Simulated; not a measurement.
# GdN, a composed functional: a self-consistent calculation at fixed positions

Program: an electronic-structure code (development build), plane waves with its own PAW datasets. The cell is a known structure type with other elements put in, at an estimated volume. It was generated, and needn't be a real material.

## Input

Lengths are in Å, energies in eV and positions fractional. Keys for the starting density, mixing and convergence are left out.

```yaml
crystal:
  lattice:
    - [0.0, 2.554356, 2.554356]
    - [2.554356, 0.0, 2.554356]
    - [2.554356, 2.554356, 0.0]
  atoms:
    - { symbol: Gd, position: [0.0, 0.0, 0.0] }
    - { symbol: "N", position: [0.5, 0.5, 0.5] }
kpoints:
  mp_grid: { grid: [6, 6, 6], shift: [0.0, 0.0, 0.0] }
magnetization:
  spin_polarized: false
scf:
  occupations: { method: cold, width: 0.0406 }
  lower_state_search: "off"
hamiltonian:
  pseudopotentials: { kind: paw }
  xc:
    exchange: { pbe: { weight: 1.0, kappa: 0.851, mu: 0.1569 } }
    correlation: lda
basis:
  ecutwfc: 420
```

## Result

- Free energy: -9713.2252 eV per cell, -4856.6126 eV per atom (its zero depends on the PAW datasets)
- Energy extrapolated to zero smearing: -9713.2222 eV per cell
- Valence electrons: 23
- k-points at the start of the run: 16
- Spin: not polarised

Electrons near each atom are the smooth valence density's integral over a sphere (radii in Å: Gd 1.40, N 1.02). The spheres may overlap, only waves up to 11 Å⁻¹ are summed, and the values aren't ionic charges.

| Atom | Electrons |
|---|---|
| Gd 1 | 15.86 |
| N 2 | 4.73 |

Long-wave Fourier components of the smooth valence density, as its integral over the cell times exp(-iG·r), in electrons:

| h k l | d, Å | Re | Im |
|---|---|---|---|
| 0 1 0 | 2.950 | 6.93 | 0.00 |
| 1 0 0 | 2.950 | 6.93 | 0.00 |
| 1 1 1 | 2.950 | 6.93 | 0.00 |
| 0 0 1 | 2.950 | 6.93 | 0.00 |
| 0 1 1 | 2.554 | 12.1 | 0.00 |
| 1 0 1 | 2.554 | 12.1 | 0.00 |
| 1 1 0 | 2.554 | 12.1 | 0.00 |
| 1 -1 0 | 1.806 | 7.14 | 0.00 |
| 1 2 1 | 1.806 | 7.14 | 0.00 |
| 2 1 1 | 1.806 | 7.14 | 0.00 |
| 0 1 -1 | 1.806 | 7.14 | 0.00 |
| 1 0 -1 | 1.806 | 7.14 | 0.00 |
| 1 1 2 | 1.806 | 7.14 | 0.00 |
| 0 2 1 | 1.540 | 2.86 | 0.00 |

A later search on this cell and these settings reached a state 130 meV per atom lower, so the state above isn't the ground state.
